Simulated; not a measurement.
# Cl21Be12Te3, PBE: a self-consistent calculation at fixed positions

Program: an electronic-structure code (development build), plane waves with its own PAW datasets. The cell is a slab in vacuum. It was generated, and needn't be a real material.

## Input

Lengths are in Å, energies in eV and positions fractional. Keys for the starting density, mixing and convergence are left out.

```yaml
crystal:
  lattice:
    - [6.93816, 0.0, 0.0]
    - [3.46634, 6.241877, 0.0]
    - [0.0, 0.0, 31.82980662]
  atoms:
    - { symbol: Cl, position: [0.876753, 0.844166, 0.29110038] }
    - { symbol: Cl, position: [0.23655, 0.182202, 0.46518263] }
    - { symbol: Cl, position: [0.576572, 0.544481, 0.64518262] }
    - { symbol: Cl, position: [0.361887, 0.36429, 0.29047489] }
    - { symbol: Cl, position: [0.738657, 0.702553, 0.46690618] }
    - { symbol: Cl, position: [0.09673, 0.030208, 0.64125466] }
    - { symbol: Cl, position: [0.351306, 0.869359, 0.2884888] }
    - { symbol: Cl, position: [0.733004, 0.197643, 0.46886463] }
    - { symbol: Cl, position: [0.078947, 0.557894, 0.64259407] }
    - { symbol: Cl, position: [0.034282, 0.019407, 0.37927687] }
    - { symbol: Cl, position: [0.385386, 0.383579, 0.55819907] }
    - { symbol: Cl, position: [0.78465, 0.697155, 0.73062778] }
    - { symbol: Cl, position: [0.034826, 0.540415, 0.37878127] }
    - { symbol: Cl, position: [0.409159, 0.866298, 0.55513887] }
    - { symbol: Cl, position: [0.738739, 0.227349, 0.73295471] }
    - { symbol: Cl, position: [0.864188, 0.356895, 0.29448852] }
    - { symbol: Cl, position: [0.202941, 0.714859, 0.46323062] }
    - { symbol: Cl, position: [0.573354, 0.056364, 0.64494863] }
    - { symbol: Cl, position: [0.544718, 0.006464, 0.37576713] }
    - { symbol: Cl, position: [0.913239, 0.370405, 0.55655105] }
    - { symbol: Cl, position: [0.26414, 0.688013, 0.73282943] }
    - { symbol: Be, position: [0.693287, 0.700073, 0.26704529] }
    - { symbol: Be, position: [0.052145, 0.039566, 0.44162407] }
    - { symbol: Be, position: [0.415911, 0.371223, 0.62318363] }
    - { symbol: Be, position: [0.860919, 0.865964, 0.3560656] }
    - { symbol: Be, position: [0.236633, 0.209491, 0.53025931] }
    - { symbol: Be, position: [0.608298, 0.536835, 0.7105025] }
    - { symbol: Be, position: [0.693401, 0.186288, 0.26750313] }
    - { symbol: Be, position: [0.073158, 0.512835, 0.44566073] }
    - { symbol: Be, position: [0.435118, 0.86081, 0.61967942] }
    - { symbol: Be, position: [0.169651, 0.702945, 0.27276682] }
    - { symbol: Be, position: [0.541003, 0.033472, 0.44542122] }
    - { symbol: Be, position: [0.916124, 0.373862, 0.61838514] }
    - { symbol: Te, position: [0.219163, 0.17757, 0.33697482] }
    - { symbol: Te, position: [0.574277, 0.524168, 0.51322003] }
    - { symbol: Te, position: [0.918293, 0.885414, 0.68796461] }
kpoints:
  mp_grid: { grid: [3, 3, 1], shift: [0.0, 0.0, 0.0] }
magnetization:
  spin_polarized: false
scf:
  occupations: { method: fermi_dirac, width: 0.0972 }
  lower_state_search: "off"
hamiltonian:
  pseudopotentials: { kind: paw }
  xc: pbe
efield:
  axis: 3
  dipole_correction: true
  amplitude: -0.108
basis:
  ecutwfc: 420
```

## Result

- Free energy: -44719.6617 eV per cell, -1242.2128 eV per atom (its zero depends on the PAW datasets)
- Energy extrapolated to zero smearing: -44719.3487 eV per cell
- Valence electrons: 219
- k-points at the start of the run: 5
- Spin: not polarised

Electrons near each atom are the smooth valence density's integral over a sphere (radii in Å: Cl 1.28, Be 1.31, Te 1.40). The spheres may overlap, only waves up to 11 Å⁻¹ are summed, and the values aren't ionic charges.

| Atom | Electrons |
|---|---|
| Cl 1 | 6.43 |
| Cl 2 | 6.42 |
| Cl 3 | 6.35 |
| Cl 4 | 6.32 |
| Cl 5 | 6.31 |
| Cl 6 | 6.32 |
| Cl 7 | 6.32 |
| Cl 8 | 6.32 |
| Cl 9 | 6.33 |
| Cl 10 | 6.41 |
| Cl 11 | 6.36 |
| Cl 12 | 6.29 |
| Cl 13 | 6.32 |
| Cl 14 | 6.33 |
| Cl 15 | 6.27 |
| Cl 16 | 6.27 |
| Cl 17 | 6.31 |
| Cl 18 | 6.34 |
| Cl 19 | 6.43 |
| Cl 20 | 6.41 |
| Cl 21 | 6.24 |
| Be 22 | 1.63 |
| Be 23 | 2.28 |
| Be 24 | 2.18 |
| Be 25 | 2.34 |
| Be 26 | 2.01 |
| Be 27 | 2.11 |
| Be 28 | 1.60 |
| Be 29 | 2.04 |
| Be 30 | 2.06 |
| Be 31 | 2.12 |
| Be 32 | 2.10 |
| Be 33 | 2.01 |
| Te 34 | 14.48 |
| Te 35 | 14.42 |
| Te 36 | 14.32 |

Long-wave Fourier components of the smooth valence density, as its integral over the cell times exp(-iG·r), in electrons:

| h k l | d, Å | Re | Im |
|---|---|---|---|
| 0 0 1 | 31.830 | -133 | 1.96 |
| 0 0 2 | 15.915 | -13.0 | 0.64 |
| 0 0 3 | 10.610 | 49.3 | -1.97 |
| 0 0 4 | 7.957 | 14.5 | -1.00 |
| 0 0 5 | 6.366 | -52.3 | -0.13 |
| 0 1 0 | 6.242 | 1.98 | 1.79 |
| 0 1 1 | 6.125 | -15.3 | -4.35 |
| 0 1 -1 | 6.125 | 24.4 | 12.8 |
| 1 0 0 | 6.066 | 5.19 | -0.39 |
| 1 1 0 | 6.063 | 2.81 | -2.92 |
| 1 0 1 | 5.958 | -17.5 | 2.27 |
| 1 0 -1 | 5.958 | 25.3 | 5.09 |
| 1 1 1 | 5.956 | -13.4 | 33.0 |
| 1 1 -1 | 5.956 | 12.7 | -13.2 |

This state isn't known to be the ground state.
